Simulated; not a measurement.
# FPd2TbCaMg2As2, a composed functional: a self-consistent calculation at fixed positions

Program: an electronic-structure code (development build), plane waves with its own PAW datasets. The cell is a stack of two films. It was generated, and needn't be a real material.

## Input

Lengths are in Å, energies in eV and positions fractional. Keys for the starting density, mixing and convergence are left out.

```yaml
crystal:
  lattice:
    - [4.559511, -0.043558, 0.02781]
    - [2.242033, 3.806723, 0.008745]
    - [0.071266, -0.015268, 11.96262]
  atoms:
    - { symbol: F, position: [0.196504, 0.1805, 0.287051] }
    - { symbol: Pd, position: [0.195016, 0.181139, 0.038709] }
    - { symbol: Pd, position: [0.866033, 0.840178, 0.208306] }
    - { symbol: Tb, position: [0.53605, 0.508225, 0.122508] }
    - { symbol: Ca, position: [0.70015, 0.693497, 0.457606] }
    - { symbol: Mg, position: [0.029524, 0.033568, 0.843456] }
    - { symbol: Mg, position: [0.360458, 0.351426, 0.681659] }
    - { symbol: As, position: [0.03568, 0.021051, 0.607014] }
    - { symbol: As, position: [0.359968, 0.361574, 0.918905] }
kpoints:
  mp_grid: { grid: [5, 5, 2], shift: [0.5, 0.5, 0.5] }
magnetization:
  spin_polarized: false
scf:
  occupations: { method: fermi_dirac, width: 0.0113 }
  lower_state_search: "off"
hamiltonian:
  pseudopotentials: { kind: paw }
  xc: { exchange: rpbe, correlation: lda }
basis:
  ecutwfc: 420
```

## Result

- Free energy: -40431.0656 eV per cell, -4492.3406 eV per atom (its zero depends on the PAW datasets)
- Energy extrapolated to zero smearing: -40431.0642 eV per cell
- Valence electrons: 122
- k-points at the start of the run: 25
- Spin: not polarised

Electrons near each atom are the smooth valence density's integral over a sphere (radii in Å: F 0.96, Pd 1.40, Tb 1.40, Ca 1.40, Mg 1.40, As 1.40). The spheres may overlap, only waves up to 11 Å⁻¹ are summed, and the values aren't ionic charges.

| Atom | Electrons |
|---|---|
| F 1 | 6.64 |
| Pd 2 | 17.99 |
| Pd 3 | 17.29 |
| Tb 4 | 17.07 |
| Ca 5 | 8.30 |
| Mg 6 | 8.94 |
| Mg 7 | 8.88 |
| As 8 | 14.19 |
| As 9 | 15.11 |

Long-wave Fourier components of the smooth valence density, as its integral over the cell times exp(-iG·r), in electrons:

| h k l | d, Å | Re | Im |
|---|---|---|---|
| 0 0 1 | 11.962 | 26.6 | -9.98 |
| 0 0 2 | 5.981 | 2.74 | -24.9 |
| 0 0 3 | 3.987 | -4.20 | 12.2 |
| 1 0 0 | 3.951 | 7.32 | -18.2 |
| 1 1 0 | 3.884 | 4.28 | 3.53 |
| 0 1 0 | 3.828 | 6.97 | -17.8 |
| 1 0 1 | 3.764 | 7.23 | -13.2 |
| 1 0 -1 | 3.738 | -27.7 | -19.3 |
| 1 1 1 | 3.704 | -5.36 | 17.2 |
| 1 1 -1 | 3.684 | 4.20 | -7.73 |
| 0 1 -1 | 3.648 | -26.9 | -22.1 |
| 0 1 1 | 3.643 | 6.90 | -13.0 |
| 1 0 2 | 3.314 | -4.79 | -9.18 |
| 1 0 -2 | 3.279 | -11.4 | -9.34 |

This state isn't known to be the ground state.
